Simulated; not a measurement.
# SnTl2As2S6, r2SCAN: a self-consistent calculation at fixed positions

Program: an electronic-structure code (development build), plane waves with its own PAW datasets. The cell is strained, with displaced atoms. It was generated, and needn't be a real material.

## Input

Lengths are in Å, energies in eV and positions fractional. Keys for the starting density, mixing and convergence are left out.

```yaml
crystal:
  lattice:
    - [6.667514, -0.043459, 0.003112]
    - [-3.371393, 5.816482, -0.004652]
    - [0.003337, -0.003834, 7.170983]
  atoms:
    - { symbol: Sn, position: [0.978218, 0.989444, 0.001729] }
    - { symbol: Tl, position: [0.38074, 0.726295, 0.391677] }
    - { symbol: Tl, position: [0.659375, 0.33656, 0.640351] }
    - { symbol: As, position: [0.378214, 0.710476, 0.90568] }
    - { symbol: As, position: [0.694872, 0.343374, 0.110358] }
    - { symbol: S, position: [0.191633, 0.321486, 0.75231] }
    - { symbol: S, position: [0.68352, 0.886605, 0.781943] }
    - { symbol: S, position: [0.104735, 0.789871, 0.759917] }
    - { symbol: S, position: [0.759316, 0.638913, 0.239611] }
    - { symbol: S, position: [0.348674, 0.120059, 0.229382] }
    - { symbol: S, position: [0.899152, 0.210616, 0.214433] }
kpoints:
  mp_grid: { grid: [3, 3, 3], shift: [0.5, 0.5, 0.5] }
magnetization:
  spin_polarized: false
scf:
  occupations: { method: cold, width: 0.1964 }
  lower_state_search: "off"
hamiltonian:
  pseudopotentials: { kind: paw }
  xc: r2scan
basis:
  ecutwfc: 500
```

## Result

- Free energy: -44121.6329 eV per cell, -4011.0575 eV per atom (its zero depends on the PAW datasets)
- Energy extrapolated to zero smearing: -44121.6329 eV per cell
- Valence electrons: 106
- k-points at the start of the run: 14
- Spin: not polarised

Electrons near each atom are the smooth valence density's integral over a sphere (radii in Å: Sn 1.40, Tl 1.40, As 1.40, S 1.32). The spheres may overlap, only waves up to 11 Å⁻¹ are summed, and the values aren't ionic charges.

| Atom | Electrons |
|---|---|
| Sn 1 | 12.32 |
| Tl 2 | 11.15 |
| Tl 3 | 11.14 |
| As 4 | 14.33 |
| As 5 | 14.71 |
| S 6 | 5.20 |
| S 7 | 5.75 |
| S 8 | 5.26 |
| S 9 | 5.54 |
| S 10 | 5.37 |
| S 11 | 5.54 |

Long-wave Fourier components of the smooth valence density, as the integral over the cell of the density times exp(-iG·r), in electrons:

| h k l | d, Å | Re | Im |
|---|---|---|---|
| 0 0 1 | 7.171 | 21.8 | 0.49 |
| 1 -1 0 | 5.812 | -8.27 | 0.92 |
| 0 1 0 | 5.794 | -1.70 | 3.00 |
| 1 0 0 | 5.747 | -10.9 | 7.06 |
| 1 -1 1 | 4.518 | -0.13 | 3.67 |
| 1 -1 -1 | 4.512 | 13.7 | 0.42 |
| 0 1 -1 | 4.509 | 15.4 | -0.26 |
| 0 1 1 | 4.505 | 0.77 | 0.78 |
| 1 0 1 | 4.485 | 16.5 | 4.28 |
| 1 0 -1 | 4.484 | 1.19 | 3.97 |
| 0 0 2 | 3.586 | -3.75 | -1.74 |
| 1 -2 0 | 3.361 | 37.0 | 6.66 |
| 2 -1 0 | 3.333 | 37.8 | -3.00 |
| 1 1 0 | 3.324 | 34.8 | -11.9 |

This state isn't known to be the ground state.
